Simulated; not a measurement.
# Mg9O9, PBE: a self-consistent calculation at fixed positions

Program: an electronic-structure code (development build), plane waves with its own PAW datasets. The cell is a slab in vacuum. It was generated, and needn't be a real material.

## Input

Lengths are in Å, energies in eV and positions fractional. Keys for the starting density, mixing and convergence are left out.

```yaml
crystal:
  lattice:
    - [2.972533, 0.0, 0.0]
    - [0.02705, -2.956301, 0.0]
    - [0.0, 0.0, 30.719292]
  atoms:
    - { symbol: Mg, position: [0.757536, 0.251999, 0.036494] }
    - { symbol: Mg, position: [0.204304, 0.704243, 0.10112] }
    - { symbol: Mg, position: [0.668624, 0.240936, 0.168046] }
    - { symbol: Mg, position: [0.213773, 0.729056, 0.235014] }
    - { symbol: Mg, position: [0.677035, 0.18792, 0.309473] }
    - { symbol: Mg, position: [0.178826, 0.697654, 0.375405] }
    - { symbol: Mg, position: [0.718181, 0.198961, 0.43836] }
    - { symbol: Mg, position: [0.117256, 0.697595, 0.510008] }
    - { symbol: Mg, position: [0.598329, 0.118002, 0.574129] }
    - { symbol: O, position: [0.236898, 0.714504, 0.039973] }
    - { symbol: O, position: [0.742472, 0.292165, 0.104226] }
    - { symbol: O, position: [0.204218, 0.743211, 0.171378] }
    - { symbol: O, position: [0.727764, 0.180691, 0.236666] }
    - { symbol: O, position: [0.229199, 0.708727, 0.304377] }
    - { symbol: O, position: [0.723213, 0.160279, 0.374674] }
    - { symbol: O, position: [0.15178, 0.670494, 0.443232] }
    - { symbol: O, position: [0.649785, 0.157014, 0.50693] }
    - { symbol: O, position: [0.124256, 0.689416, 0.574926] }
kpoints:
  mp_grid: { grid: [6, 6, 1], shift: [0.5, 0.0, 0.0] }
magnetization:
  spin_polarized: false
scf:
  occupations: { method: gaussian, width: 0.0622 }
  lower_state_search: "off"
hamiltonian:
  pseudopotentials: { kind: paw }
  xc: pbe
basis:
  ecutwfc: 420
```

## Result

- Free energy: -22444.0530 eV per cell, -1246.8918 eV per atom (its zero depends on the PAW datasets)
- Energy extrapolated to zero smearing: -22444.0530 eV per cell
- Valence electrons: 144
- k-points at the start of the run: 18
- Spin: not polarised

Electrons near each atom are the smooth valence density's integral over a sphere (radii in Å: Mg 1.40, O 0.95). The spheres may overlap, only waves up to 11 Å⁻¹ are summed, and the values aren't ionic charges.

| Atom | Electrons |
|---|---|
| Mg 1 | 9.62 |
| Mg 2 | 10.33 |
| Mg 3 | 9.94 |
| Mg 4 | 9.98 |
| Mg 5 | 9.86 |
| Mg 6 | 9.88 |
| Mg 7 | 10.09 |
| Mg 8 | 10.03 |
| Mg 9 | 9.75 |
| O 10 | 5.78 |
| O 11 | 5.85 |
| O 12 | 5.82 |
| O 13 | 5.79 |
| O 14 | 5.79 |
| O 15 | 5.85 |
| O 16 | 5.82 |
| O 17 | 5.82 |
| O 18 | 5.77 |

Long-wave Fourier components of the smooth valence density, as its integral over the cell times exp(-iG·r), in electrons:

| h k l | d, Å | Re | Im |
|---|---|---|---|
| 0 0 1 | 30.719 | -24.5 | -67.1 |
| 0 0 2 | 15.360 | 19.3 | -16.1 |
| 0 0 3 | 10.240 | -13.3 | -8.77 |
| 0 0 4 | 7.680 | 1.70 | -19.2 |
| 0 0 5 | 6.144 | 2.19 | 0.58 |
| 0 0 6 | 5.120 | -7.81 | -14.2 |
| 0 0 7 | 4.388 | 4.10 | -6.47 |
| 0 0 8 | 3.840 | -8.37 | -1.87 |
| 0 0 9 | 3.413 | 0.57 | -9.82 |
| 0 0 10 | 3.072 | 2.22 | -2.70 |
| 1 0 0 | 2.972 | 2.44 | 2.56 |
| 1 0 1 | 2.959 | -1.22 | -1.69 |
| 1 0 -1 | 2.959 | -0.93 | -0.03 |
| 0 1 0 | 2.956 | 2.34 | 0.66 |

This state isn't known to be the ground state.
